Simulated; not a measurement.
# H2O2TiC2, LDA: a self-consistent calculation at fixed positions

Program: an electronic-structure code (development build), plane waves with its own PAW datasets. The cell is a known structure type with other elements put in, at an estimated volume. It was generated, and needn't be a real material.

## Input

Lengths are in Å, energies in eV and positions fractional. Keys for the starting density, mixing and convergence are left out.

```yaml
crystal:
  lattice:
    - [2.71359674, 0.0, 0.0]
    - [-1.35679333, 2.35004229, 0.0]
    - [0.0, 0.0, 28.53503245]
  atoms:
    - { symbol: H, position: [0.66667, 0.33333, 0.38552] }
    - { symbol: O, position: [0.66667, 0.33333, 0.41882] }
    - { symbol: Ti, position: [0.0, 0.0, 0.45953] }
    - { symbol: O, position: [0.33333, 0.66667, 0.49966] }
    - { symbol: H, position: [0.33333, 0.66667, 0.53303] }
    - { symbol: C, position: [0.0, 0.0, 0.61502] }
    - { symbol: C, position: [0.66667, 0.33333, 0.61502] }
kpoints:
  mp_grid: { grid: [8, 8, 1], shift: [0.0, 0.0, 0.0] }
magnetization:
  spin_polarized: false
scf:
  occupations: { method: fermi_dirac }
  lower_state_search: "off"
hamiltonian:
  pseudopotentials: { kind: paw }
  xc: lda
basis:
  ecutwfc: 420
```

## Result

- Free energy: -4079.0188 eV per cell, -582.7170 eV per atom (its zero depends on the PAW datasets)
- Energy extrapolated to zero smearing: -4078.9921 eV per cell
- Valence electrons: 34
- k-points at the start of the run: 10
- Spin: not polarised

Electrons near each atom are the smooth valence density's integral over a sphere (radii in Å: H 0.66, O 0.95, Ti 1.40, C 1.06). The spheres may overlap, only waves up to 11 Å⁻¹ are summed, and the values aren't ionic charges.

| Atom | Electrons |
|---|---|
| H 1 | 1.08 |
| O 2 | 6.03 |
| Ti 3 | 12.68 |
| O 4 | 6.03 |
| H 5 | 1.07 |
| C 6 | 4.11 |
| C 7 | 4.11 |

Long-wave Fourier components of the smooth valence density, as its integral over the cell times exp(-iG·r), in electrons:

| h k l | d, Å | Re | Im |
|---|---|---|---|
| 0 0 1 | 28.535 | -30.4 | -1.11 |
| 0 0 2 | 14.268 | 21.2 | 3.58 |
| 0 0 3 | 9.512 | -10.2 | -7.68 |
| 0 0 4 | 7.134 | 1.60 | 12.2 |
| 0 0 5 | 5.707 | 2.38 | -15.0 |
| 0 0 6 | 4.756 | -1.94 | 14.6 |
| 0 0 7 | 4.076 | -0.81 | -10.9 |
| 0 0 8 | 3.567 | 3.35 | 5.19 |
| 0 0 9 | 3.171 | -4.06 | 0.18 |
| 0 0 10 | 2.853 | 2.80 | -3.39 |
| 0 0 11 | 2.594 | -0.56 | 3.81 |
| 0 0 12 | 2.378 | -1.38 | -2.15 |
| 1 0 0 | 2.350 | 2.69 | 1.44 |
| 1 -1 0 | 2.350 | 2.69 | -1.44 |

This state isn't known to be the ground state.
